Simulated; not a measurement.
# Rb2Rh2S4, PBE: a self-consistent calculation at fixed positions

Program: an electronic-structure code (development build), plane waves with its own PAW datasets. The cell is a known structure type with other elements put in, at an estimated volume. It was generated, and needn't be a real material.

## Input

Lengths are in Å, energies in eV and positions fractional. Keys for the starting density, mixing and convergence are left out.

```yaml
crystal:
  lattice:
    - [3.36915326, 3.39598632, 0.0]
    - [3.36915326, -3.39598632, 0.0]
    - [0.0, 0.0, -9.35284966]
  atoms:
    - { symbol: Rb, position: [0.25, 0.75, 0.8019] }
    - { symbol: Rb, position: [0.75, 0.25, 0.1981] }
    - { symbol: Rh, position: [0.25, 0.75, 0.4068], spin: 1, spin_axis: [-0.55326, 0.8308, 0.06061] }
    - { symbol: Rh, position: [0.75, 0.25, 0.5932], spin: 1, spin_axis: [-0.33841, -0.93992, -0.04497] }
    - { symbol: S, position: [0.25, 0.75, 0.1504] }
    - { symbol: S, position: [0.75, 0.25, 0.8496] }
    - { symbol: S, position: [0.75, 0.75, 0.5] }
    - { symbol: S, position: [0.25, 0.25, 0.5] }
kpoints:
  mp_grid: { grid: [4, 4, 2], shift: [0.5, 0.5, 0.5] }
magnetization:
  noncollinear: true
  spin_orbit: false
scf:
  occupations: { method: fermi_dirac }
hamiltonian:
  pseudopotentials: { kind: paw }
  xc: pbe
basis:
  ecutwfc: 420
```

## Result

- Free energy: -22952.0760 eV per cell, -2869.0095 eV per atom (its zero depends on the PAW datasets)
- Energy extrapolated to zero smearing: -22951.9120 eV per cell
- Valence electrons: 76
- k-points at the start of the run: 6
- Spin: spinor wavefunctions, with every site's spin moment under 0.01 μB

Electrons near each atom are the smooth valence density's integral over a sphere (radii in Å: Rb 1.40, Rh 1.40, S 1.32). The spheres may overlap, only waves up to 11 Å⁻¹ are summed, and the values aren't ionic charges.

| Atom | Electrons |
|---|---|
| Rb 1 | 7.47 |
| Rb 2 | 7.47 |
| Rh 3 | 16.03 |
| Rh 4 | 16.03 |
| S 5 | 5.15 |
| S 6 | 5.15 |
| S 7 | 5.22 |
| S 8 | 5.22 |

Long-wave Fourier components of the smooth valence density, as its integral over the cell times exp(-iG·r), in electrons:

| h k l | d, Å | Re | Im |
|---|---|---|---|
| 0 0 1 | 9.353 | -26.1 | 0.00 |
| 0 0 2 | 4.676 | 6.45 | 0.00 |
| 0 1 1 | 4.259 | 10.1 | 0.00 |
| 0 1 -1 | 4.259 | -10.1 | 0.00 |
| 1 0 1 | 4.259 | -10.1 | 0.00 |
| 1 0 -1 | 4.259 | 10.1 | 0.00 |
| 1 -1 0 | 3.396 | -33.0 | 0.00 |
| 1 1 0 | 3.369 | 32.8 | 0.00 |
| 0 1 2 | 3.344 | -21.2 | 0.00 |
| 0 1 -2 | 3.344 | 21.2 | 0.00 |
| 1 0 2 | 3.344 | 21.2 | 0.00 |
| 1 0 -2 | 3.344 | -21.2 | 0.00 |
| 1 -1 1 | 3.192 | 6.73 | 0.00 |
| 1 -1 -1 | 3.192 | 6.73 | 0.00 |

This state isn't known to be the ground state.
